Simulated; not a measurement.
# Se6Yb2Nd2, r2SCAN: a self-consistent calculation at fixed positions

Program: an electronic-structure code (development build), plane waves with its own PAW datasets. The cell matches entry 1532902 of the Crystallography Open Database, at 0.968 times its volume per atom.

## Input

Lengths are in Å, energies in eV and positions fractional. Keys for the starting density, mixing and convergence are left out.

```yaml
crystal:
  lattice:
    - [1.97894673, 6.45240983, 0.0]
    - [1.97894673, -6.45240983, 0.0]
    - [0.0, 0.0, -9.75156106]
  atoms:
    - { symbol: Se, position: [0.088, 0.912, 0.75] }
    - { symbol: Se, position: [0.912, 0.088, 0.25] }
    - { symbol: Yb, position: [0.0, 0.0, 0.0] }
    - { symbol: Yb, position: [0.0, 0.0, 0.5] }
    - { symbol: Se, position: [0.35551, 0.64449, 0.9366] }
    - { symbol: Se, position: [0.64449, 0.35551, 0.4366] }
    - { symbol: Se, position: [0.64449, 0.35551, 0.0634] }
    - { symbol: Se, position: [0.35551, 0.64449, 0.5634] }
    - { symbol: Nd, position: [0.74853, 0.25147, 0.75] }
    - { symbol: Nd, position: [0.25147, 0.74853, 0.25] }
kpoints:
  mp_grid: { grid: [5, 5, 2], shift: [0.5, 0.5, 0.5] }
magnetization:
  spin_polarized: false
scf:
  occupations: { method: cold, width: 0.0139 }
  lower_state_search: standard
hamiltonian:
  pseudopotentials: { kind: paw }
  xc: r2scan
basis:
  ecutwfc: 500
```

## Result

- Free energy: -75184.7504 eV per cell, -7518.4750 eV per atom (its zero depends on the PAW datasets)
- Energy extrapolated to zero smearing: -75184.7499 eV per cell
- Valence electrons: 172
- k-points at the start of the run: 9
- Spin: not polarised

Electrons near each atom are the smooth valence density's integral over a sphere (radii in Å: Se 1.40, Yb 1.40, Nd 1.40). The spheres may overlap, only waves up to 11 Å⁻¹ are summed, and the values aren't ionic charges.

| Atom | Electrons |
|---|---|
| Se 1 | 15.26 |
| Se 2 | 15.26 |
| Yb 3 | 22.10 |
| Yb 4 | 22.10 |
| Se 5 | 15.15 |
| Se 6 | 15.15 |
| Se 7 | 15.15 |
| Se 8 | 15.15 |
| Nd 9 | 11.42 |
| Nd 10 | 11.42 |

Long-wave Fourier components of the smooth valence density, as its integral over the cell times exp(-iG·r), in electrons:

| h k l | d, Å | Re | Im |
|---|---|---|---|
| 1 -1 0 | 6.452 | 19.3 | 0.00 |
| 1 -1 1 | 5.381 | 4.42 | 0.00 |
| 1 -1 -1 | 5.381 | -4.42 | 0.00 |
| 0 0 2 | 4.876 | 31.3 | 0.00 |
| 1 -1 2 | 3.890 | 34.4 | 0.00 |
| 1 -1 -2 | 3.890 | 34.4 | 0.00 |
| 0 1 0 | 3.784 | 27.2 | 0.00 |
| 1 0 0 | 3.784 | 27.2 | 0.00 |
| 0 1 1 | 3.528 | -12.0 | 0.00 |
| 0 1 -1 | 3.528 | 12.0 | 0.00 |
| 1 0 1 | 3.528 | 12.0 | 0.00 |
| 1 0 -1 | 3.528 | -12.0 | 0.00 |
| 2 -2 0 | 3.226 | -5.77 | 0.00 |
| 2 -2 1 | 3.063 | 25.4 | 0.00 |

This state isn't known to be the ground state.
